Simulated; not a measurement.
# F2Sr2Se2Cu2, r2SCAN: a self-consistent calculation at fixed positions

Program: an electronic-structure code (development build), plane waves with its own PAW datasets. The cell matches entry 1528748 of the Crystallography Open Database, at 1.030 times its volume per atom.

## Input

Lengths are in Å, energies in eV and positions fractional. Keys for the starting density, mixing and convergence are left out.

```yaml
crystal:
  lattice:
    - [4.102941, 0.0, 0.0]
    - [0.0, 4.102941, 0.0]
    - [0.0, 0.0, 8.92892]
  atoms:
    - { symbol: F, position: [0.25, 0.75, 0.5] }
    - { symbol: F, position: [0.75, 0.25, 0.5] }
    - { symbol: Sr, position: [0.25, 0.25, 0.1601] }
    - { symbol: Sr, position: [0.75, 0.75, 0.8399] }
    - { symbol: Se, position: [0.25, 0.25, 0.6708] }
    - { symbol: Se, position: [0.75, 0.75, 0.3292] }
    - { symbol: Cu, position: [0.25, 0.75, 0.0] }
    - { symbol: Cu, position: [0.75, 0.25, 0.0] }
kpoints:
  mp_grid: { grid: [5, 5, 2], shift: [0.5, 0.5, 0.5] }
magnetization:
  spin_polarized: false
scf:
  occupations: { method: gaussian, width: 0.0433 }
  lower_state_search: "off"
hamiltonian:
  pseudopotentials: { kind: paw }
  xc: r2scan
basis:
  ecutwfc: 500
```

## Result

- Free energy: -32941.1004 eV per cell, -4117.6376 eV per atom (its zero depends on the PAW datasets)
- Energy extrapolated to zero smearing: -32941.0974 eV per cell
- Valence electrons: 104
- k-points at the start of the run: 6
- Spin: not polarised

Electrons near each atom are the smooth valence density's integral over a sphere (radii in Å: F 0.96, Sr 1.40, Se 1.40, Cu 1.40). The spheres may overlap, only waves up to 11 Å⁻¹ are summed, and the values aren't ionic charges.

| Atom | Electrons |
|---|---|
| F 1 | 6.59 |
| F 2 | 6.59 |
| Sr 3 | 8.37 |
| Sr 4 | 8.37 |
| Se 5 | 14.66 |
| Se 6 | 14.66 |
| Cu 7 | 18.71 |
| Cu 8 | 18.71 |

Long-wave Fourier components of the smooth valence density, as its integral over the cell times exp(-iG·r), in electrons:

| h k l | d, Å | Re | Im |
|---|---|---|---|
| 0 0 1 | 8.929 | 18.0 | 0.00 |
| 0 0 2 | 4.465 | 25.9 | 0.00 |
| 0 1 1 | 3.728 | 11.8 | 0.00 |
| 0 1 -1 | 3.728 | -11.8 | 0.00 |
| 1 0 1 | 3.728 | 11.8 | 0.00 |
| 1 0 -1 | 3.728 | -11.8 | 0.00 |
| 0 1 2 | 3.021 | -26.5 | 0.00 |
| 0 1 -2 | 3.021 | 26.5 | 0.00 |
| 1 0 2 | 3.021 | -26.5 | 0.00 |
| 1 0 -2 | 3.021 | 26.5 | 0.00 |
| 0 0 3 | 2.976 | 30.5 | 0.00 |
| 1 1 0 | 2.901 | 9.64 | 0.00 |
| 1 -1 0 | 2.901 | -9.64 | 0.00 |
| 1 1 1 | 2.759 | 22.7 | 0.00 |

This state isn't known to be the ground state.
